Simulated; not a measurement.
# P15AsCr8, LDA +U: a self-consistent calculation at fixed positions

Program: an electronic-structure code (development build), plane waves with its own PAW datasets. The cell is a crystal's, with a point defect. It was generated, and needn't be a real material. It carries a charge of +2 e.

## Input

Lengths are in Å, energies in eV and positions fractional. Keys for the starting density, mixing and convergence are left out.

```yaml
crystal:
  lattice:
    - [4.189265, 4.603818, 0.059646]
    - [4.320042, -7.791034, 0.007674]
    - [-0.71101, 1.529515, -6.233606]
  atoms:
    - { symbol: P, position: [0.548611, 0.256636, 0.597653] }
    - { symbol: P, position: [0.055284, 0.751486, 0.597841] }
    - { symbol: P, position: [0.794137, 0.994033, 0.600567] }
    - { symbol: P, position: [0.300683, 0.502815, 0.601365] }
    - { symbol: P, position: [0.704088, 0.495853, 0.396824] }
    - { symbol: P, position: [0.187896, 0.992727, 0.404453] }
    - { symbol: P, position: [0.953607, 0.246809, 0.392286] }
    - { symbol: P, position: [0.452204, 0.750658, 0.395161] }
    - { symbol: P, position: [0.160019, 0.095418, 0.97718] }
    - { symbol: P, position: [0.659778, 0.589568, 0.966061] }
    - { symbol: As, position: [0.917901, 0.340312, 0.967706] }
    - { symbol: P, position: [0.416265, 0.844412, 0.964769] }
    - { symbol: P, position: [0.567887, 0.151994, 0.026378] }
    - { symbol: P, position: [0.082686, 0.654604, 0.022796] }
    - { symbol: P, position: [0.330472, 0.397859, 0.019523] }
    - { symbol: P, position: [0.832202, 0.903225, 0.031476] }
    - { symbol: Cr, position: [0.906524, 0.483591, 0.700939] }
    - { symbol: Cr, position: [0.404869, 0.985531, 0.701354] }
    - { symbol: Cr, position: [0.157414, 0.235354, 0.695311] }
    - { symbol: Cr, position: [0.655599, 0.734961, 0.712687] }
    - { symbol: Cr, position: [0.347727, 0.265372, 0.291715] }
    - { symbol: Cr, position: [0.848226, 0.762894, 0.291872] }
    - { symbol: Cr, position: [0.596765, 0.01286, 0.289796] }
    - { symbol: Cr, position: [0.094811, 0.516705, 0.294754] }
kpoints:
  mp_grid: { grid: [3, 3, 3], shift: [0.0, 0.5, 0.5] }
magnetization:
  spin_polarized: false
scf:
  occupations: { method: gaussian, width: 0.1379 }
  lower_state_search: "off"
hamiltonian:
  pseudopotentials: { kind: paw }
  xc: lda
  hubbard:
    projectors: all-electron-ortho-atomic
    sites: [{ species: Cr, l: d, u_eff: 3.69 }]
total_charge: 2
basis:
  ecutwfc: 420
```

## Result

- Free energy: -42248.7470 eV per cell, -1760.3645 eV per atom (its zero depends on the PAW datasets)
- Energy extrapolated to zero smearing: -42248.7161 eV per cell
- Valence electrons: 200
- k-points at the start of the run: 14
- Spin: not polarised

Electrons near each atom are the smooth valence density's integral over a sphere (radii in Å: P 1.39, As 1.40, Cr 1.40). The spheres may overlap, only waves up to 11 Å⁻¹ are summed, and the values aren't ionic charges.

| Atom | Electrons |
|---|---|
| P 1 | 4.57 |
| P 2 | 4.57 |
| P 3 | 4.57 |
| P 4 | 4.56 |
| P 5 | 4.57 |
| P 6 | 4.57 |
| P 7 | 4.56 |
| P 8 | 4.55 |
| P 9 | 4.76 |
| P 10 | 4.75 |
| As 11 | 14.41 |
| P 12 | 4.78 |
| P 13 | 4.83 |
| P 14 | 4.76 |
| P 15 | 4.81 |
| P 16 | 4.81 |
| Cr 17 | 13.90 |
| Cr 18 | 13.88 |
| Cr 19 | 13.91 |
| Cr 20 | 13.90 |
| Cr 21 | 13.92 |
| Cr 22 | 13.89 |
| Cr 23 | 13.83 |
| Cr 24 | 13.86 |

Eigenvalues of the Hubbard occupation matrices (for one spin):

- Cr 17 3d: 0.39 0.52 0.57 0.57 0.65
- Cr 18 3d: 0.39 0.49 0.57 0.58 0.67
- Cr 19 3d: 0.41 0.52 0.56 0.58 0.64
- Cr 20 3d: 0.38 0.51 0.56 0.58 0.67
- Cr 21 3d: 0.40 0.52 0.56 0.57 0.66
- Cr 22 3d: 0.39 0.51 0.56 0.59 0.65
- Cr 23 3d: 0.38 0.50 0.57 0.58 0.68
- Cr 24 3d: 0.39 0.51 0.55 0.59 0.66

Long-wave Fourier components of the smooth valence density, as the integral over the cell of the density times exp(-iG·r), in electrons:

| h k l | d, Å | Re | Im |
|---|---|---|---|
| 0 1 0 | 8.180 | -5.31 | -7.95 |
| 0 0 1 | 6.233 | -13.0 | 1.72 |
| 1 0 0 | 5.896 | 8.37 | 4.22 |
| 1 -1 0 | 5.687 | -8.04 | 3.97 |
| 0 1 -1 | 5.676 | -6.03 | -5.64 |
| 1 -1 1 | 4.636 | -8.59 | 3.10 |
| 0 1 1 | 4.457 | -3.05 | -8.19 |
| 1 0 1 | 4.302 | 5.92 | 6.17 |
| 1 0 -1 | 4.265 | 7.15 | 4.44 |
| 1 1 0 | 4.207 | -64.1 | -8.50 |
| 0 2 0 | 4.090 | -4.07 | 8.91 |
| 1 -2 0 | 3.985 | 1.25 | -7.74 |
| 0 2 -1 | 3.886 | -2.22 | 7.89 |
| 1 -1 -1 | 3.870 | -5.88 | 5.90 |

This state isn't known to be the ground state. Spin polarisation was switched off, and a magnetic state may lie much lower.
